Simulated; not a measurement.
# Pd5Sc, HSE06: a self-consistent calculation at fixed positions

Program: an electronic-structure code (development build), plane waves with its own PAW datasets. The cell is a known structure type with other elements put in, then strained and with its atoms displaced. It was generated, and needn't be a real material.

## Input

Lengths are in Å, energies in eV and positions fractional. Keys for the starting density, mixing and convergence are left out.

```yaml
crystal:
  lattice:
    - [4.889898, -0.010075, -0.0168]
    - [-2.453674, 4.224377, -0.032798]
    - [-0.013924, -0.039426, 4.077422]
  atoms:
    - { symbol: Pd, position: [0.477018, 0.990936, 0.481772] }
    - { symbol: Pd, position: [0.46517, 0.47565, 0.439427] }
    - { symbol: Pd, position: [0.017597, 0.50512, 0.530872] }
    - { symbol: Sc, position: [0.95535, 0.998515, 0.029461] }
    - { symbol: Pd, position: [0.377419, 0.738759, 0.979216] }
    - { symbol: Pd, position: [0.614069, 0.31932, 0.963744] }
kpoints:
  mp_grid: { grid: [3, 3, 3], shift: [0, 0, 0] }
magnetization:
  spin_polarized: false
scf:
  occupations: { method: fermi_dirac, width: 0.0334 }
hamiltonian:
  pseudopotentials: { kind: paw }
  xc: hse06
basis:
  ecutwfc: 420
```

## Result

The hybrid ran on the mesh above. Its free energy and density were then corrected to a 4×4×5 mesh, by adding the change that a PBE run showed between the two meshes.

- Free energy: -37010.1020 eV per cell, -6168.3503 eV per atom (its zero depends on the PAW datasets)
- Valence electrons: 101
- k-points at the start of the run: 14
- Spin: not polarised

Electrons near each atom are the smooth valence density's integral over a sphere (radii in Å: Pd 1.40, Sc 1.40). The spheres may overlap, only waves up to 11 Å⁻¹ are summed, and the values aren't ionic charges.

| Atom | Electrons |
|---|---|
| Pd 1 | 18.35 |
| Pd 2 | 18.17 |
| Pd 3 | 18.05 |
| Sc 4 | 9.51 |
| Pd 5 | 18.26 |
| Pd 6 | 18.06 |

Long-wave Fourier components of the smooth valence density, as its integral over the cell times exp(-iG·r), in electrons:

| h k l | d, Å | Re | Im |
|---|---|---|---|
| 1 -1 0 | 4.238 | -19.9 | 0.14 |
| 1 0 0 | 4.223 | -27.4 | -5.09 |
| 0 1 0 | 4.219 | -13.4 | 0.45 |
| 0 0 1 | 4.077 | -5.52 | -0.56 |
| 0 1 -1 | 2.961 | 10.8 | 3.54 |
| 1 0 -1 | 2.956 | 0.81 | 2.78 |
| 1 -1 1 | 2.944 | 8.96 | -8.95 |
| 1 -1 -1 | 2.933 | 5.65 | 6.91 |
| 1 0 1 | 2.910 | -1.64 | 9.77 |
| 0 1 1 | 2.904 | 11.0 | 0.25 |
| 2 -1 0 | 2.445 | 12.5 | 8.18 |
| 1 -2 0 | 2.442 | 12.6 | 8.58 |
| 1 1 0 | 2.433 | 10.6 | 1.85 |
| 2 -2 0 | 2.119 | 19.3 | -0.24 |

This state isn't known to be the ground state.
